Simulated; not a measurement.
# FeO3Sr, a composed functional: a self-consistent calculation at fixed positions

Program: an electronic-structure code (development build), plane waves with its own PAW datasets. The cell is a crystal's, with a point defect. It was generated, and needn't be a real material.

## Input

Lengths are in Å, energies in eV and positions fractional. Keys for the starting density, mixing and convergence are left out.

```yaml
crystal:
  lattice:
    - [3.912441, 0.082121, -0.077132]
    - [0.082121, 3.805689, 0.051869]
    - [-0.077132, 0.051869, 3.856473]
  atoms:
    - { symbol: Fe, position: [0.466609, 0.496379, 0.513261], spin: 4.0 }
    - { symbol: O, position: [0.538222, 0.513875, 0.02325] }
    - { symbol: O, position: [0.954045, 0.501544, 0.457107] }
    - { symbol: O, position: [0.517048, 0.003767, 0.497035] }
    - { symbol: Sr, position: [0.104043, 0.035218, 0.04585] }
kpoints:
  mp_grid: { grid: [3, 3, 3], shift: [0, 0, 0] }
magnetization:
  spin_polarized: true
scf:
  occupations: { method: fermi_dirac, width: 0.0117 }
hamiltonian:
  pseudopotentials: { kind: paw }
  xc:
    exchange: hjs_pbesol
    correlation: pbesol
    exx: { coeff: 0.171, omega: 0.166 }
basis:
  ecutwfc: 420
```

## Result

The hybrid ran on the mesh above. Its free energy and density were then corrected to a 5×5×5 mesh, by adding the change that a PBEsol run showed between the two meshes.

- Free energy: -9645.5184 eV per cell, -1929.1037 eV per atom (its zero depends on the PAW datasets)
- Valence electrons: 44
- k-points at the start of the run: 14
- Spin: collinear
- Total spin moment of the cell: about 3.8 μB

Electrons near each atom are the smooth valence density's integral over a sphere (radii in Å: Fe 1.40, O 0.95, Sr 1.40). The spheres may overlap, only waves up to 11 Å⁻¹ are summed, and the values aren't ionic charges. The spin moments are the program's own, from other spheres that don't overlap.

| Atom | Electrons | Spin moment, μB |
|---|---|---|
| Fe 1 | 16.46 | 3.30 |
| O 2 | 5.67 | 0.08 |
| O 3 | 5.65 | 0.08 |
| O 4 | 5.70 | 0.10 |
| Sr 5 | 8.19 | 0.00 |

Long-wave Fourier components of the smooth valence density, as the integral over the cell of the density times exp(-iG·r), in electrons:

| h k l | d, Å | Re | Im |
|---|---|---|---|
| 1 0 0 | 3.907 | -12.6 | -3.12 |
| 0 0 1 | 3.853 | -11.7 | -2.86 |
| 0 1 0 | 3.802 | -11.7 | -1.23 |
| 1 0 -1 | 2.801 | 9.91 | 1.37 |
| 1 1 0 | 2.786 | 8.75 | -2.76 |
| 0 1 1 | 2.745 | 9.89 | -0.58 |
| 1 0 1 | 2.689 | 9.42 | -2.94 |
| 0 1 -1 | 2.669 | 10.0 | 0.19 |
| 1 -1 0 | 2.668 | 9.81 | -1.22 |
| 1 1 -1 | 2.266 | 4.21 | -5.71 |
| 1 1 1 | 2.249 | 1.70 | -4.29 |
| 1 -1 -1 | 2.244 | 4.52 | -3.17 |
| 1 -1 1 | 2.146 | 2.49 | -2.10 |
| 2 0 0 | 1.954 | 15.8 | 0.93 |

This state isn't known to be the ground state. The atoms' spin moments are those before the correction to the finer mesh. A hybrid can settle in a wrong state on a partly filled d or f shell, so these values are doubtful.
